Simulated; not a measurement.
# Sr4Cu2O6, PBE: a self-consistent calculation at fixed positions

Program: an electronic-structure code (development build), plane waves with its own PAW datasets. The cell matches entry 2002247 of the Crystallography Open Database, at 0.978 times its volume per atom.

## Input

Lengths are in Å, energies in eV and positions fractional. Keys for the starting density, mixing and convergence are left out.

```yaml
crystal:
  lattice:
    - [0.0, 0.0, 3.45949391]
    - [-12.5951388, 3.88336877, 0.0]
    - [6.2975694, 1.94168439, -1.72974695]
  atoms:
    - { symbol: Sr, position: [0.4262, 0.0738, 0.8524] }
    - { symbol: Sr, position: [0.9262, 0.5738, 0.8524] }
    - { symbol: Sr, position: [0.0738, 0.4262, 0.1476] }
    - { symbol: Sr, position: [0.5738, 0.9262, 0.1476] }
    - { symbol: Cu, position: [0.25, 0.25, 0.5], spin: 1.0 }
    - { symbol: Cu, position: [0.75, 0.75, 0.5], spin: -1.0 }
    - { symbol: O, position: [0.327, 0.173, 0.654] }
    - { symbol: O, position: [0.827, 0.673, 0.654] }
    - { symbol: O, position: [0.173, 0.327, 0.346] }
    - { symbol: O, position: [0.673, 0.827, 0.346] }
    - { symbol: O, position: [0.0, 0.0, 0.0] }
    - { symbol: O, position: [0.5, 0.5, 0.0] }
kpoints:
  mp_grid: { grid: [6, 3, 5], shift: [0.5, 0.5, 0.5] }
magnetization:
  spin_polarized: true
scf:
  occupations: { method: fermi_dirac }
hamiltonian:
  pseudopotentials: { kind: paw }
  xc: pbe
basis:
  ecutwfc: 420
```

## Result

- Free energy: -30841.7983 eV per cell, -2570.1499 eV per atom (its zero depends on the PAW datasets)
- Energy extrapolated to zero smearing: -30841.7797 eV per cell
- Valence electrons: 114
- k-points at the start of the run: 45
- Spin: collinear
- Total spin moment of the cell: about 0.0 μB

Electrons near each atom are the smooth valence density's integral over a sphere (radii in Å: Sr 1.40, Cu 1.40, O 0.95). The spheres may overlap, only waves up to 11 Å⁻¹ are summed, and the values aren't ionic charges. The spin moments are the program's own, from other spheres that don't overlap.

| Atom | Electrons | Spin moment, μB |
|---|---|---|
| Sr 1 | 8.17 | 0.00 |
| Sr 2 | 8.17 | 0.00 |
| Sr 3 | 8.17 | 0.00 |
| Sr 4 | 8.17 | 0.00 |
| Cu 5 | 19.22 | -0.15 |
| Cu 6 | 19.22 | 0.15 |
| O 7 | 5.65 | -0.02 |
| O 8 | 5.65 | 0.02 |
| O 9 | 5.65 | -0.02 |
| O 10 | 5.65 | 0.02 |
| O 11 | 5.69 | 0.00 |
| O 12 | 5.69 | 0.00 |

Long-wave Fourier components of the smooth valence density, as its integral over the cell times exp(-iG·r), in electrons:

| h k l | d, Å | Re | Im |
|---|---|---|---|
| 0 2 -1 | 6.298 | 29.5 | 0.00 |
| 0 0 1 | 3.711 | -18.7 | 0.00 |
| 0 2 0 | 3.711 | -18.7 | 0.00 |
| 1 1 -1 | 3.336 | 38.2 | 0.00 |
| 1 -1 0 | 3.336 | 38.2 | 0.00 |
| 0 4 -2 | 3.149 | 7.94 | 0.00 |
| 0 2 -2 | 2.851 | -18.8 | 0.00 |
| 0 4 -1 | 2.851 | -18.8 | 0.00 |
| 1 -3 1 | 2.670 | 34.4 | 0.00 |
| 1 3 -2 | 2.670 | 34.4 | 0.00 |
| 1 1 0 | 2.583 | -50.3 | 0.00 |
| 1 -1 -1 | 2.583 | -50.3 | 0.00 |
| 1 1 -2 | 2.390 | -8.93 | 0.00 |
| 1 -1 1 | 2.390 | -8.93 | 0.00 |

This state isn't known to be the ground state.
